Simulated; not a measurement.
# Tl4Hf2S6, a composed functional: a self-consistent calculation at fixed positions

Program: an electronic-structure code (development build), plane waves with its own PAW datasets. The cell is a known structure type with other elements put in, then strained and with its atoms displaced. It was generated, and needn't be a real material.

## Input

Lengths are in Å, energies in eV and positions fractional. Keys for the starting density, mixing and convergence are left out.

```yaml
crystal:
  lattice:
    - [7.942198, -0.038423, -0.038458]
    - [-0.018288, 3.664816, -0.066477]
    - [-1.388457, -0.173933, 10.170252]
  atoms:
    - { symbol: Tl, position: [0.075318, 0.300475, 0.675824] }
    - { symbol: Tl, position: [0.953549, 0.66726, 0.334471] }
    - { symbol: Tl, position: [0.73819, 0.253085, 0.998554] }
    - { symbol: Tl, position: [0.262206, 0.766119, 0.997861] }
    - { symbol: Hf, position: [0.405014, 0.200945, 0.312308] }
    - { symbol: Hf, position: [0.60275, 0.771034, 0.685181] }
    - { symbol: S, position: [0.129278, 0.225781, 0.194605] }
    - { symbol: S, position: [0.880128, 0.702159, 0.80479] }
    - { symbol: S, position: [0.432206, 0.220414, 0.792692] }
    - { symbol: S, position: [0.55858, 0.741825, 0.221488] }
    - { symbol: S, position: [0.703026, 0.228574, 0.506526] }
    - { symbol: S, position: [0.320275, 0.717022, 0.478337] }
kpoints:
  mp_grid: { grid: [3, 5, 2], shift: [0.5, 0.0, 0.5] }
magnetization:
  spin_polarized: false
scf:
  occupations: { method: fermi_dirac }
  lower_state_search: "off"
hamiltonian:
  pseudopotentials: { kind: paw }
  xc: { exchange: r2scan, correlation: pbesol }
basis:
  ecutwfc: 500
```

## Result

- Free energy: -82846.4631 eV per cell, -6903.8719 eV per atom (its zero depends on the PAW datasets)
- Energy extrapolated to zero smearing: -82846.4627 eV per cell
- Valence electrons: 140
- k-points at the start of the run: 15
- Spin: not polarised

Electrons near each atom are the smooth valence density's integral over a sphere (radii in Å: Tl 1.40, Hf 1.40, S 1.32). The spheres may overlap, only waves up to 11 Å⁻¹ are summed, and the values aren't ionic charges.

| Atom | Electrons |
|---|---|
| Tl 1 | 11.23 |
| Tl 2 | 11.22 |
| Tl 3 | 11.19 |
| Tl 4 | 11.20 |
| Hf 5 | 24.00 |
| Hf 6 | 23.78 |
| S 7 | 5.50 |
| S 8 | 5.48 |
| S 9 | 5.42 |
| S 10 | 5.52 |
| S 11 | 5.32 |
| S 12 | 5.40 |

Long-wave Fourier components of the smooth valence density, as its integral over the cell times exp(-iG·r), in electrons:

| h k l | d, Å | Re | Im |
|---|---|---|---|
| 0 0 1 | 10.158 | -11.6 | -0.18 |
| 1 0 0 | 7.863 | -25.6 | -1.22 |
| 1 0 -1 | 6.689 | 28.9 | -1.58 |
| 1 0 1 | 5.834 | -13.8 | 0.49 |
| 0 0 2 | 5.079 | -27.6 | 2.25 |
| 1 0 -2 | 4.569 | 1.65 | 1.38 |
| 1 0 2 | 4.017 | 22.7 | 1.56 |
| 2 0 0 | 3.932 | 7.62 | -1.64 |
| 2 0 -1 | 3.853 | -54.3 | 4.15 |
| 0 1 0 | 3.663 | 2.19 | -0.07 |
| 2 0 1 | 3.505 | 11.9 | -2.47 |
| 0 1 -1 | 3.486 | 20.9 | 1.39 |
| 0 1 1 | 3.407 | -19.3 | -3.22 |
| 0 0 3 | 3.386 | 49.9 | -0.48 |

This state isn't known to be the ground state.
